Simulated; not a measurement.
# SnMnF6, r2SCAN: a self-consistent calculation at fixed positions

Program: an electronic-structure code (development build), plane waves with its own PAW datasets. The cell is strained, with displaced atoms. It was generated, and needn't be a real material.

## Input

Lengths are in Å, energies in eV and positions fractional. Keys for the starting density, mixing and convergence are left out.

```yaml
crystal:
  lattice:
    - [2.690581, 4.932784, 0.003123]
    - [-2.664667, 4.917823, -0.016864]
    - [0.00877, -3.290446, 4.689471]
  atoms:
    - { symbol: Sn, position: [0.005629, 0.999779, 0.003055] }
    - { symbol: Mn, position: [0.506354, 0.501511, 0.511268] }
    - { symbol: F, position: [0.41315, 0.808887, 0.242391] }
    - { symbol: F, position: [0.016595, 0.417464, 0.246059] }
    - { symbol: F, position: [0.807765, 0.023553, 0.246049] }
    - { symbol: F, position: [0.579159, 0.18902, 0.744898] }
    - { symbol: F, position: [0.979013, 0.576963, 0.745549] }
    - { symbol: F, position: [0.201328, 0.988466, 0.761752] }
kpoints:
  mp_grid: { grid: [4, 4, 4], shift: [0.0, 0.5, 0.0] }
magnetization:
  spin_polarized: false
scf:
  occupations: { method: fermi_dirac }
  lower_state_search: "off"
hamiltonian:
  pseudopotentials: { kind: paw }
  xc: r2scan
basis:
  ecutwfc: 500
```

## Result

- Free energy: -14798.3676 eV per cell, -1849.7960 eV per atom (its zero depends on the PAW datasets)
- Energy extrapolated to zero smearing: -14798.2391 eV per cell
- Valence electrons: 71
- k-points at the start of the run: 32
- Spin: not polarised

Electrons near each atom are the smooth valence density's integral over a sphere (radii in Å: Sn 1.40, Mn 1.40, F 0.96). The spheres may overlap, only waves up to 11 Å⁻¹ are summed, and the values aren't ionic charges.

| Atom | Electrons |
|---|---|
| Sn 1 | 12.30 |
| Mn 2 | 13.34 |
| F 3 | 6.70 |
| F 4 | 6.69 |
| F 5 | 6.67 |
| F 6 | 6.67 |
| F 7 | 6.67 |
| F 8 | 6.66 |

Long-wave Fourier components of the smooth valence density, as its integral over the cell times exp(-iG·r), in electrons:

| h k l | d, Å | Re | Im |
|---|---|---|---|
| 0 0 1 | 4.685 | -1.10 | 0.66 |
| 1 1 -1 | 4.652 | 4.37 | -0.04 |
| 1 0 0 | 4.478 | 3.90 | -0.08 |
| 0 1 0 | 4.442 | 4.25 | -0.52 |
| 1 1 0 | 4.028 | 16.8 | -1.57 |
| 0 1 -1 | 3.918 | 17.5 | 1.21 |
| 1 0 -1 | 3.906 | 17.0 | 0.14 |
| 1 1 -2 | 2.864 | 20.6 | 0.92 |
| 1 0 1 | 2.825 | 20.9 | -2.47 |
| 2 1 -1 | 2.806 | 4.10 | -0.09 |
| 0 1 1 | 2.802 | 21.5 | -0.66 |
| 1 2 -1 | 2.792 | 3.07 | 0.51 |
| 1 -1 0 | 2.678 | 2.77 | -0.66 |
| 1 1 1 | 2.438 | -6.55 | -0.94 |

This state isn't known to be the ground state.
